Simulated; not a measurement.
# Se4Ge, PBEsol: a self-consistent calculation at fixed positions

Program: an electronic-structure code (development build), plane waves with its own PAW datasets. The system is an isolated atom, molecule or cluster in a periodic box.

## Input

Lengths are in Å, energies in eV and positions fractional. Keys for the starting density, mixing and convergence are left out.

```yaml
crystal:
  lattice:
    - [10.661756, 0.0, 0.0]
    - [0.0, 10.661756, 0.0]
    - [0.0, 0.0, 10.661756]
  atoms:
    - { symbol: Se, position: [0.377366076, 0.377366076, 0.622251214] }
    - { symbol: Se, position: [0.622633924, 0.622633924, 0.622251214] }
    - { symbol: Ge, position: [0.5, 0.5, 0.5] }
    - { symbol: Se, position: [0.377366076, 0.622633924, 0.377748786] }
    - { symbol: Se, position: [0.622633924, 0.377366076, 0.377748786] }
kpoints:
  mp_grid: { grid: [1, 1, 1], shift: [0.0, 0.0, 0.0] }
magnetization:
  spin_polarized: false
scf:
  occupations: { method: fermi_dirac }
  lower_state_search: "off"
hamiltonian:
  pseudopotentials: { kind: paw }
  xc: pbesol
basis:
  ecutwfc: 420
```

## Result

- Free energy: -25945.7015 eV per cell, -5189.1403 eV per atom (its zero depends on the PAW datasets)
- Energy extrapolated to zero smearing: -25945.4877 eV per cell
- Valence electrons: 78
- k-points at the start of the run: 1
- Spin: not polarised

Electrons near each atom are the smooth valence density's integral over a sphere (radii in Å: Se 1.40, Ge 1.40). The spheres may overlap, only waves up to 11 Å⁻¹ are summed, and the values aren't ionic charges.

| Atom | Electrons |
|---|---|
| Se 1 | 14.80 |
| Se 2 | 14.80 |
| Ge 3 | 13.52 |
| Se 4 | 14.80 |
| Se 5 | 14.80 |

Long-wave Fourier components of the smooth valence density, as its integral over the cell times exp(-iG·r), in electrons:

| h k l | d, Å | Re | Im |
|---|---|---|---|
| 0 0 1 | 10.662 | -57.8 | 0.00 |
| 0 1 0 | 10.662 | -57.7 | 0.00 |
| 1 0 0 | 10.662 | -57.7 | 0.00 |
| 0 1 1 | 7.539 | 43.6 | 0.00 |
| 0 1 -1 | 7.539 | 43.6 | 0.00 |
| 1 0 1 | 7.539 | 43.6 | 0.00 |
| 1 0 -1 | 7.539 | 43.6 | 0.00 |
| 1 1 0 | 7.539 | 43.6 | 0.00 |
| 1 -1 0 | 7.539 | 43.6 | 0.00 |
| 1 1 1 | 6.156 | -33.7 | -19.3 |
| 1 1 -1 | 6.156 | -33.7 | 19.3 |
| 1 -1 1 | 6.156 | -33.7 | 19.3 |
| 1 -1 -1 | 6.156 | -33.7 | -19.3 |
| 0 0 2 | 5.331 | 14.1 | 0.00 |

This state isn't known to be the ground state.
